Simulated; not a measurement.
# Mg12Tb4, r2SCAN: a self-consistent calculation at fixed positions

Program: an electronic-structure code (development build), plane waves with its own PAW datasets. The cell is a known structure type with other elements put in, at an estimated volume. It was generated, and needn't be a real material.

## Input

Lengths are in Å, energies in eV and positions fractional. Keys for the starting density, mixing and convergence are left out.

```yaml
crystal:
  lattice:
    - [7.05701, 0.0, 0.0]
    - [0.0, 7.529428, 0.0]
    - [0.0, 0.0, 4.750182]
  atoms:
    - { symbol: Mg, position: [0.522, 0.25, 0.584] }
    - { symbol: Mg, position: [0.978, 0.75, 0.084] }
    - { symbol: Mg, position: [0.022, 0.25, 0.916] }
    - { symbol: Mg, position: [0.478, 0.75, 0.416] }
    - { symbol: Tb, position: [0.368, 0.25, 0.061] }
    - { symbol: Tb, position: [0.132, 0.75, 0.561] }
    - { symbol: Tb, position: [0.868, 0.25, 0.439] }
    - { symbol: Tb, position: [0.632, 0.75, 0.939] }
    - { symbol: Mg, position: [0.165, 0.066, 0.384] }
    - { symbol: Mg, position: [0.335, 0.934, 0.884] }
    - { symbol: Mg, position: [0.665, 0.434, 0.116] }
    - { symbol: Mg, position: [0.835, 0.566, 0.616] }
    - { symbol: Mg, position: [0.835, 0.934, 0.616] }
    - { symbol: Mg, position: [0.665, 0.066, 0.116] }
    - { symbol: Mg, position: [0.335, 0.566, 0.884] }
    - { symbol: Mg, position: [0.165, 0.434, 0.384] }
kpoints:
  mp_grid: { grid: [3, 3, 4], shift: [0.5, 0.5, 0.0] }
magnetization:
  spin_polarized: false
scf:
  occupations: { method: methfessel_paxton, width: 0.023 }
hamiltonian:
  pseudopotentials: { kind: paw }
  xc: r2scan
basis:
  ecutwfc: 500
```

## Result

- Free energy: -62893.9797 eV per cell, -3930.8737 eV per atom (its zero depends on the PAW datasets)
- Energy extrapolated to zero smearing: -62893.9797 eV per cell
- Valence electrons: 196
- k-points at the start of the run: 19 (the crystal's symmetry wasn't imposed)
- Spin: not polarised

Electrons near each atom are the smooth valence density's integral over a sphere (radii in Å: Mg 1.40, Tb 1.40). The spheres may overlap, only waves up to 11 Å⁻¹ are summed, and the values aren't ionic charges.

| Atom | Electrons |
|---|---|
| Mg 1 | 9.46 |
| Mg 2 | 9.46 |
| Mg 3 | 9.46 |
| Mg 4 | 9.46 |
| Tb 5 | 17.68 |
| Tb 6 | 17.68 |
| Tb 7 | 17.68 |
| Tb 8 | 17.68 |
| Mg 9 | 9.63 |
| Mg 10 | 9.63 |
| Mg 11 | 9.63 |
| Mg 12 | 9.63 |
| Mg 13 | 9.63 |
| Mg 14 | 9.63 |
| Mg 15 | 9.63 |
| Mg 16 | 9.63 |

Long-wave Fourier components of the smooth valence density, as its integral over the cell times exp(-iG·r), in electrons:

| h k l | d, Å | Re | Im |
|---|---|---|---|
| 0 1 1 | 4.018 | -22.4 | 0.00 |
| 0 1 -1 | 4.018 | 22.4 | 0.00 |
| 1 0 1 | 3.941 | -31.9 | 0.00 |
| 1 0 -1 | 3.941 | -31.9 | 0.00 |
| 0 2 0 | 3.765 | -43.3 | 0.00 |
| 2 0 0 | 3.529 | -4.49 | 0.00 |
| 1 1 1 | 3.491 | -23.3 | 0.00 |
| 1 1 -1 | 3.491 | -23.3 | 0.00 |
| 1 -1 1 | 3.491 | 23.3 | 0.00 |
| 1 -1 -1 | 3.491 | 23.3 | 0.00 |
| 2 1 0 | 3.195 | 19.4 | 0.00 |
| 2 -1 0 | 3.195 | -19.4 | 0.00 |
| 2 0 1 | 2.833 | -12.3 | 0.00 |
| 2 0 -1 | 2.833 | 12.3 | 0.00 |

This state isn't known to be the ground state.
